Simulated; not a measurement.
# MoAg4Sb2, a composed functional: a self-consistent calculation at fixed positions

Program: an electronic-structure code (development build), plane waves with its own PAW datasets. The cell is a known structure type with other elements put in, at an estimated volume. It was generated, and needn't be a real material.

## Input

Lengths are in Å, energies in eV and positions fractional. Keys for the starting density, mixing and convergence are left out.

```yaml
crystal:
  lattice:
    - [2.255385, 3.906435, 0.0]
    - [-2.255385, 3.906435, 0.0]
    - [0.0, -2.60429, 7.85837]
  atoms:
    - { symbol: Mo, position: [0.0, 0.0, 0.0] }
    - { symbol: Ag, position: [0.14196, 0.14196, 0.42588] }
    - { symbol: Ag, position: [0.85804, 0.85804, 0.57412] }
    - { symbol: Ag, position: [0.43411, 0.43411, 0.30233] }
    - { symbol: Ag, position: [0.56589, 0.56589, 0.69767] }
    - { symbol: Sb, position: [0.25634, 0.25634, 0.76902] }
    - { symbol: Sb, position: [0.74366, 0.74366, 0.23098] }
kpoints:
  mp_grid: { grid: [3, 3, 1], shift: [0, 0, 0] }
magnetization:
  spin_polarized: false
scf:
  occupations: { method: methfessel_paxton, width: 0.04 }
hamiltonian:
  pseudopotentials: { kind: paw }
  xc:
    exchange: hjs_pbesol
    correlation: pbesol
    exx: { coeff: 0.162, omega: 0.194 }
basis:
  ecutwfc: 420
```

## Result

The hybrid ran on the mesh above. Its free energy and density were then corrected to a 5×5×3 mesh, by adding the change that a PBEsol run showed between the two meshes.

- Free energy: -47898.9761 eV per cell, -6842.7109 eV per atom (its zero depends on the PAW datasets)
- Valence electrons: 120
- k-points at the start of the run: 4
- Spin: not polarised

Electrons near each atom are the smooth valence density's integral over a sphere (radii in Å: Mo 1.40, Ag 1.40, Sb 1.40). The spheres may overlap, only waves up to 11 Å⁻¹ are summed, and the values aren't ionic charges.

| Atom | Electrons |
|---|---|
| Mo 1 | 12.18 |
| Ag 2 | 18.23 |
| Ag 3 | 18.23 |
| Ag 4 | 18.26 |
| Ag 5 | 18.26 |
| Sb 6 | 13.22 |
| Sb 7 | 13.22 |

Long-wave Fourier components of the smooth valence density, as its integral over the cell times exp(-iG·r), in electrons:

| h k l | d, Å | Re | Im |
|---|---|---|---|
| 0 0 1 | 7.858 | -27.2 | 0.00 |
| 0 0 2 | 3.929 | -16.8 | 0.00 |
| 0 1 0 | 3.854 | 0.24 | 0.00 |
| 1 0 0 | 3.854 | 0.24 | 0.00 |
| 1 1 -1 | 3.854 | 0.19 | 0.00 |
| 0 1 -1 | 3.708 | 2.01 | 0.00 |
| 1 0 -1 | 3.708 | 2.01 | 0.00 |
| 1 1 0 | 3.708 | 1.97 | 0.00 |
| 0 1 1 | 3.256 | 0.36 | 0.00 |
| 1 0 1 | 3.256 | 0.36 | 0.00 |
| 1 1 -2 | 3.256 | 0.28 | 0.00 |
| 0 1 -2 | 3.008 | 9.94 | 0.00 |
| 1 0 -2 | 3.008 | 9.94 | 0.00 |
| 1 1 1 | 3.008 | 9.92 | 0.00 |

This state isn't known to be the ground state.
